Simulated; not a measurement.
# Na12Cl11, PBE: a self-consistent calculation at fixed positions

Program: an electronic-structure code (development build), plane waves with its own PAW datasets. The cell is a crystal's, with a point defect. It was generated, and needn't be a real material.

## Input

Lengths are in Å, energies in eV and positions fractional. Keys for the starting density, mixing and convergence are left out.

```yaml
crystal:
  lattice:
    - [0.0, 5.68209766, 5.68209766]
    - [5.68209766, 0.0, 5.68209766]
    - [8.5231465, 8.5231465, 0.0]
  atoms:
    - { symbol: Na, position: [0.0, 0.0, 0.0] }
    - { symbol: Na, position: [0.0, 0.0, 0.333333333] }
    - { symbol: Na, position: [0.010820295, 0.010820295, 0.659453137], spin: 0.1667 }
    - { symbol: Na, position: [0.010820295, 0.489179705, 0.00721353], spin: 0.1667 }
    - { symbol: Na, position: [0.0, 0.5, 0.333333333] }
    - { symbol: Na, position: [0.010820295, 0.489179705, 0.659453137], spin: 0.1667 }
    - { symbol: Na, position: [0.489179705, 0.010820295, 0.00721353], spin: 0.1667 }
    - { symbol: Na, position: [0.5, 0.0, 0.333333333] }
    - { symbol: Na, position: [0.489179705, 0.010820295, 0.659453137], spin: 0.1667 }
    - { symbol: Na, position: [0.489179705, 0.489179705, 0.00721353], spin: 0.1667 }
    - { symbol: Na, position: [0.5, 0.5, 0.333333333] }
    - { symbol: Na, position: [0.5, 0.5, 0.666666667] }
    - { symbol: Cl, position: [0.25, 0.25, 0.166666667] }
    - { symbol: Cl, position: [0.25, 0.25, 0.5] }
    - { symbol: Cl, position: [0.25, 0.25, 0.833333333] }
    - { symbol: Cl, position: [0.25, 0.75, 0.166666667] }
    - { symbol: Cl, position: [0.25, 0.75, 0.5] }
    - { symbol: Cl, position: [0.25, 0.75, 0.833333333] }
    - { symbol: Cl, position: [0.75, 0.25, 0.166666667] }
    - { symbol: Cl, position: [0.75, 0.25, 0.5] }
    - { symbol: Cl, position: [0.75, 0.25, 0.833333333] }
    - { symbol: Cl, position: [0.75, 0.75, 0.166666667] }
    - { symbol: Cl, position: [0.75, 0.75, 0.5] }
kpoints:
  mp_grid: { grid: [3, 3, 2], shift: [0.5, 0.5, 0.0] }
magnetization:
  spin_polarized: true
scf:
  occupations: { method: gaussian, width: 0.0189 }
hamiltonian:
  pseudopotentials: { kind: paw }
  xc: pbe
basis:
  ecutwfc: 420
```

## Result

- Free energy: -29750.6287 eV per cell, -1293.5056 eV per atom (its zero depends on the PAW datasets)
- Energy extrapolated to zero smearing: -29750.6284 eV per cell
- Valence electrons: 185
- k-points at the start of the run: 8
- Spin: collinear
- Total spin moment of the cell: about 0.9 μB

Electrons near each atom are the smooth valence density's integral over a sphere (radii in Å: Na 1.40, Cl 1.28). The spheres may overlap, only waves up to 11 Å⁻¹ are summed, and the values aren't ionic charges. The spin moments are the program's own, from other spheres that don't overlap.

| Atom | Electrons | Spin moment, μB |
|---|---|---|
| Na 1 | 8.24 | 0.00 |
| Na 2 | 8.24 | 0.00 |
| Na 3 | 8.24 | 0.01 |
| Na 4 | 8.24 | 0.01 |
| Na 5 | 8.24 | 0.00 |
| Na 6 | 8.24 | 0.01 |
| Na 7 | 8.24 | 0.01 |
| Na 8 | 8.24 | 0.00 |
| Na 9 | 8.24 | 0.01 |
| Na 10 | 8.24 | 0.01 |
| Na 11 | 8.24 | 0.00 |
| Na 12 | 8.24 | 0.00 |
| Cl 13 | 6.26 | 0.00 |
| Cl 14 | 6.26 | 0.00 |
| Cl 15 | 6.24 | 0.02 |
| Cl 16 | 6.24 | 0.01 |
| Cl 17 | 6.24 | 0.01 |
| Cl 18 | 6.24 | 0.02 |
| Cl 19 | 6.24 | 0.01 |
| Cl 20 | 6.24 | 0.01 |
| Cl 21 | 6.24 | 0.02 |
| Cl 22 | 6.24 | 0.01 |
| Cl 23 | 6.24 | 0.01 |

Long-wave Fourier components of the smooth valence density, as its integral over the cell times exp(-iG·r), in electrons:

| h k l | d, Å | Re | Im |
|---|---|---|---|
| 0 0 1 | 9.842 | -4.29 | -7.43 |
| 1 1 1 | 6.959 | 4.35 | 7.55 |
| 0 1 1 | 6.561 | 6.33 | -3.65 |
| 1 0 1 | 6.561 | 6.33 | -3.65 |
| 0 1 0 | 6.561 | 0.00 | -9.34 |
| 1 0 0 | 6.561 | 0.00 | -9.34 |
| 1 1 2 | 5.682 | -4.42 | 7.65 |
| 1 1 0 | 5.682 | 5.69 | 0.00 |
| 0 0 2 | 4.921 | 4.47 | -7.74 |
| 0 1 2 | 4.774 | 3.76 | 2.17 |
| 1 0 2 | 4.774 | 3.76 | 2.17 |
| 0 1 -1 | 4.774 | -6.17 | -3.56 |
| 1 0 -1 | 4.774 | -6.17 | -3.56 |
| 1 1 3 | 4.018 | -4.53 | 0.00 |

This state isn't known to be the ground state.
